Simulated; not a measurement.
# Ag4Bi2S4, a composed functional: a self-consistent calculation at fixed positions

Program: an electronic-structure code (development build), plane waves with its own PAW datasets. The cell is a known structure type with other elements put in, then strained and with its atoms displaced. It was generated, and needn't be a real material.

## Input

Lengths are in Å, energies in eV and positions fractional. Keys for the starting density, mixing and convergence are left out.

```yaml
crystal:
  lattice:
    - [4.145866, -0.06173, 0.034298]
    - [-0.122332, 8.008184, 0.053009]
    - [-1.934987, 0.071256, 6.41376]
  atoms:
    - { symbol: Ag, position: [0.571934, 0.140867, 0.37633] }
    - { symbol: Ag, position: [0.371401, 0.645394, 0.080913] }
    - { symbol: Ag, position: [0.335366, 0.836972, 0.573066] }
    - { symbol: Ag, position: [0.656591, 0.32841, 0.905025] }
    - { symbol: Bi, position: [0.043827, 0.983017, 0.03701] }
    - { symbol: Bi, position: [0.013419, 0.490896, 0.515244] }
    - { symbol: S, position: [0.15549, 0.393376, 0.210633] }
    - { symbol: S, position: [0.746354, 0.873026, 0.285927] }
    - { symbol: S, position: [0.802918, 0.634482, 0.781318] }
    - { symbol: S, position: [0.201177, 0.138798, 0.725736] }
kpoints:
  mp_grid: { grid: [5, 3, 3], shift: [0.5, 0.0, 0.0] }
magnetization:
  spin_polarized: false
scf:
  occupations: { method: methfessel_paxton, width: 0.1572 }
  lower_state_search: "off"
hamiltonian:
  pseudopotentials: { kind: paw }
  xc: { exchange: r2scan, correlation: pbesol }
basis:
  ecutwfc: 500
```

## Result

- Free energy: -58934.6490 eV per cell, -5893.4649 eV per atom (its zero depends on the PAW datasets)
- Energy extrapolated to zero smearing: -58934.6483 eV per cell
- Valence electrons: 130
- k-points at the start of the run: 23
- Spin: not polarised

Electrons near each atom are the smooth valence density's integral over a sphere (radii in Å: Ag 1.40, Bi 1.40, S 1.32). The spheres may overlap, only waves up to 11 Å⁻¹ are summed, and the values aren't ionic charges.

| Atom | Electrons |
|---|---|
| Ag 1 | 18.00 |
| Ag 2 | 18.07 |
| Ag 3 | 17.96 |
| Ag 4 | 18.04 |
| Bi 5 | 12.76 |
| Bi 6 | 12.81 |
| S 7 | 5.48 |
| S 8 | 5.49 |
| S 9 | 5.38 |
| S 10 | 5.34 |

Long-wave Fourier components of the smooth valence density, as its integral over the cell times exp(-iG·r), in electrons:

| h k l | d, Å | Re | Im |
|---|---|---|---|
| 0 1 0 | 8.005 | 0.57 | 0.90 |
| 0 0 1 | 6.429 | 1.60 | -4.66 |
| 0 1 1 | 5.046 | -9.73 | -8.85 |
| 0 1 -1 | 4.980 | -10.1 | 3.87 |
| 0 2 0 | 4.003 | -2.38 | -0.17 |
| 1 0 0 | 3.978 | -15.4 | -7.69 |
| 1 0 -1 | 3.909 | 2.44 | 0.02 |
| 1 -1 0 | 3.599 | -28.8 | -5.19 |
| 1 -1 -1 | 3.559 | 12.6 | 2.10 |
| 1 1 0 | 3.527 | 20.6 | -1.05 |
| 1 1 -1 | 3.468 | 16.8 | -4.56 |
| 0 2 1 | 3.418 | -16.9 | -8.98 |
| 0 2 -1 | 3.377 | 13.1 | 3.41 |
| 0 0 2 | 3.215 | 25.1 | -1.55 |

This state isn't known to be the ground state.
